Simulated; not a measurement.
# F6CaNdRb2, PBE +U: a self-consistent calculation at fixed positions

Program: an electronic-structure code (development build), plane waves with its own PAW datasets. The cell is a known structure type with other elements put in, at an estimated volume. It was generated, and needn't be a real material.

## Input

Lengths are in Å, energies in eV and positions fractional. Keys for the starting density, mixing and convergence are left out.

```yaml
crystal:
  lattice:
    - [0.0, 4.526923, 4.526923]
    - [4.526923, 0.0, 4.526923]
    - [4.526923, 4.526923, 0.0]
  atoms:
    - { symbol: F, position: [0.756, 0.244, 0.244] }
    - { symbol: F, position: [0.244, 0.756, 0.244] }
    - { symbol: F, position: [0.244, 0.756, 0.756] }
    - { symbol: F, position: [0.756, 0.244, 0.756] }
    - { symbol: F, position: [0.244, 0.244, 0.756] }
    - { symbol: F, position: [0.756, 0.756, 0.244] }
    - { symbol: Ca, position: [0.5, 0.5, 0.5] }
    - { symbol: Nd, position: [0.0, 0.0, 0.0], spin: 3.0 }
    - { symbol: Rb, position: [0.25, 0.25, 0.25] }
    - { symbol: Rb, position: [0.75, 0.75, 0.75] }
kpoints:
  mp_grid: { grid: [4, 4, 4], shift: [0.0, 0.0, 0.0] }
magnetization:
  spin_polarized: true
scf:
  occupations: { method: fermi_dirac }
hamiltonian:
  pseudopotentials: { kind: paw }
  xc: pbe
  hubbard:
    projectors: all-electron-ortho-atomic
    sites: [{ species: Nd, l: f, u: 5.23, j: 0.63 }]
    double_counting: amf
basis:
  ecutwfc: 420
```

## Result

- Free energy: -20553.5779 eV per cell, -2055.3578 eV per atom (its zero depends on the PAW datasets)
- Energy extrapolated to zero smearing: -20553.5367 eV per cell
- Valence electrons: 84
- k-points at the start of the run: 36 (the crystal's symmetry wasn't imposed)
- Spin: collinear
- Total spin moment of the cell: about 0.3 μB

Electrons near each atom are the smooth valence density's integral over a sphere (radii in Å: F 0.96, Ca 1.40, Nd 1.40, Rb 1.40). The spheres may overlap, only waves up to 11 Å⁻¹ are summed, and the values aren't ionic charges. The spin moments are the program's own, from other spheres that don't overlap.

| Atom | Electrons | Spin moment, μB |
|---|---|---|
| F 1 | 6.73 | 0.00 |
| F 2 | 6.73 | 0.00 |
| F 3 | 6.73 | 0.00 |
| F 4 | 6.73 | 0.00 |
| F 5 | 6.73 | 0.00 |
| F 6 | 6.73 | 0.00 |
| Ca 7 | 8.52 | 0.00 |
| Nd 8 | 12.07 | 0.23 |
| Rb 9 | 7.45 | 0.00 |
| Rb 10 | 7.45 | 0.00 |

Eigenvalues of the Hubbard occupation matrices (spin up; spin down):

- Nd 8 4f: 0.00 0.01 0.01 0.01 0.01 0.99 0.99; 0.00 0.01 0.01 0.01 0.01 0.74 0.99

Long-wave Fourier components of the smooth valence density, as its integral over the cell times exp(-iG·r), in electrons:

| h k l | d, Å | Re | Im |
|---|---|---|---|
| 0 0 1 | 5.227 | 4.29 | 0.00 |
| 0 1 0 | 5.227 | 4.29 | 0.00 |
| 1 0 0 | 5.227 | 4.28 | 0.00 |
| 1 1 1 | 5.227 | 4.29 | 0.00 |
| 0 1 1 | 4.527 | 17.8 | 0.00 |
| 1 0 1 | 4.527 | 17.8 | 0.00 |
| 1 1 0 | 4.527 | 17.8 | 0.00 |
| 0 1 -1 | 3.201 | 10.9 | 0.00 |
| 1 0 -1 | 3.201 | 10.9 | 0.00 |
| 1 1 2 | 3.201 | 10.9 | 0.00 |
| 1 -1 0 | 3.201 | 10.9 | 0.00 |
| 1 2 1 | 3.201 | 10.9 | 0.00 |
| 2 1 1 | 3.201 | 10.9 | 0.00 |
| 0 1 2 | 2.730 | 0.49 | 0.00 |

A later search on this cell and these settings reached a lower state, so the state above isn't the ground state. An open f shell has many self-consistent states, and a run often ends in a higher one.
